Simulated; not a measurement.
# SrGaHPt, r2SCAN: a self-consistent calculation at fixed positions

Program: an electronic-structure code (development build), plane waves with its own PAW datasets. The cell is a known structure type with other elements put in, then strained and with its atoms displaced. It was generated, and needn't be a real material.

## Input

Lengths are in Å, energies in eV and positions fractional. Keys for the starting density, mixing and convergence are left out.

```yaml
crystal:
  lattice:
    - [2.062041, 3.557417, 0.005712]
    - [-2.057184, 3.554613, 0.006313]
    - [-0.000718, 0.008293, 4.893042]
  atoms:
    - { symbol: Sr, position: [0.010493, 0.990957, 0.006046] }
    - { symbol: Ga, position: [0.665839, 0.68052, 0.530831] }
    - { symbol: H, position: [0.670504, 0.667695, 0.879225] }
    - { symbol: Pt, position: [0.314307, 0.320573, 0.441278] }
kpoints:
  mp_grid: { grid: [5, 5, 4], shift: [0.0, 0.0, 0.0] }
magnetization:
  spin_polarized: false
scf:
  occupations: { method: fermi_dirac }
  lower_state_search: "off"
hamiltonian:
  pseudopotentials: { kind: paw }
  xc: r2scan
basis:
  ecutwfc: 500
```

## Result

- Free energy: -19900.5725 eV per cell, -4975.1431 eV per atom (its zero depends on the PAW datasets)
- Energy extrapolated to zero smearing: -19900.5462 eV per cell
- Valence electrons: 42
- k-points at the start of the run: 51
- Spin: not polarised

Electrons near each atom are the smooth valence density's integral over a sphere (radii in Å: Sr 1.40, Ga 1.40, H 0.66, Pt 1.40). The spheres may overlap, only waves up to 11 Å⁻¹ are summed, and the values aren't ionic charges.

| Atom | Electrons |
|---|---|
| Sr 1 | 8.05 |
| Ga 2 | 12.56 |
| H 3 | 0.70 |
| Pt 4 | 17.20 |

Long-wave Fourier components of the smooth valence density, as its integral over the cell times exp(-iG·r), in electrons:

| h k l | d, Å | Re | Im |
|---|---|---|---|
| 0 0 1 | 4.893 | -17.1 | -2.93 |
| 1 0 0 | 3.567 | -4.75 | -2.64 |
| 0 1 0 | 3.562 | -4.40 | -1.34 |
| 1 1 0 | 3.556 | -8.81 | 0.48 |
| 1 0 1 | 2.884 | 6.97 | 1.89 |
| 0 1 1 | 2.883 | 6.61 | 2.16 |
| 1 1 1 | 2.881 | 20.2 | 0.46 |
| 1 0 -1 | 2.880 | 17.7 | 1.43 |
| 0 1 -1 | 2.877 | 17.3 | 1.17 |
| 1 1 -1 | 2.872 | 10.9 | -1.76 |
| 0 0 2 | 2.446 | 17.4 | 3.22 |
| 1 -1 0 | 2.060 | 16.7 | 0.60 |
| 2 1 0 | 2.056 | 16.4 | 1.35 |
| 1 2 0 | 2.054 | 16.4 | 0.76 |

This state isn't known to be the ground state.
